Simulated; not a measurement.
# Nd2Ge2, PBE +U: a self-consistent calculation at fixed positions

Program: an electronic-structure code (development build), plane waves with its own PAW datasets. The cell is a known structure type with other elements put in, at an estimated volume. It was generated, and needn't be a real material.

## Input

Lengths are in Å, energies in eV and positions fractional. Keys for the starting density, mixing and convergence are left out.

```yaml
crystal:
  lattice:
    - [2.94166077, 5.88332155, 2.94166077]
    - [2.94166077, 0.0, 2.94166077]
    - [-2.94166077, 0.0, 2.94166077]
  atoms:
    - { symbol: Nd, position: [0.0, 0.5, 0.5], spin: 3.0 }
    - { symbol: Nd, position: [0.5, 0.5, 0.0], spin: -3.0 }
    - { symbol: Ge, position: [0.0, 0.0, 0.0], spin: 0.0 }
    - { symbol: Ge, position: [0.5, 0.0, 0.5], spin: 0.0 }
kpoints:
  mp_grid: { grid: [3, 5, 4], shift: [0.0, 0.5, 0.5] }
magnetization:
  spin_polarized: true
scf:
  occupations: { method: fermi_dirac }
hamiltonian:
  pseudopotentials: { kind: paw }
  xc: pbe
  hubbard:
    projectors: all-electron-ortho-atomic
    sites: [{ species: Nd, l: f, u_eff: 3.79 }]
basis:
  ecutwfc: 420
```

## Result

- Free energy: -23253.0041 eV per cell, -5813.2510 eV per atom (its zero depends on the PAW datasets)
- Energy extrapolated to zero smearing: -23252.9448 eV per cell
- Valence electrons: 56
- k-points at the start of the run: 16
- Spin: collinear
- Total spin moment of the cell: about 0.0 μB

Electrons near each atom are the smooth valence density's integral over a sphere (radii in Å: Nd 1.40, Ge 1.40). The spheres may overlap, only waves up to 11 Å⁻¹ are summed, and the values aren't ionic charges. The spin moments are the program's own, from other spheres that don't overlap.

| Atom | Electrons | Spin moment, μB |
|---|---|---|
| Nd 1 | 11.59 | 3.02 |
| Nd 2 | 11.59 | -3.02 |
| Ge 3 | 13.02 | 0.02 |
| Ge 4 | 13.02 | -0.02 |

Long-wave Fourier components of the smooth valence density, as the integral over the cell of the density times exp(-iG·r), in electrons:

| h k l | d, Å | Re | Im |
|---|---|---|---|
| 1 0 1 | 3.397 | 5.76 | 0.00 |
| 0 1 0 | 3.397 | 5.80 | 0.00 |
| 1 0 -1 | 3.397 | 5.76 | 0.00 |
| 2 1 0 | 3.397 | 5.77 | 0.00 |
| 2 0 0 | 2.942 | 31.7 | 0.00 |
| 1 1 1 | 2.942 | 31.7 | 0.00 |
| 1 1 -1 | 2.942 | 31.7 | 0.00 |
| 1 -1 1 | 2.080 | 21.9 | 0.00 |
| 1 -1 -1 | 2.080 | 21.9 | 0.00 |
| 3 1 1 | 2.080 | 21.9 | 0.00 |
| 3 1 -1 | 2.080 | 21.9 | 0.00 |
| 0 0 2 | 2.080 | 21.9 | 0.00 |
| 2 2 0 | 2.080 | 21.9 | 0.00 |
| 3 0 1 | 1.774 | 8.69 | 0.00 |

This state isn't known to be the ground state. An open f shell has many self-consistent states, and a run often ends in a higher one.
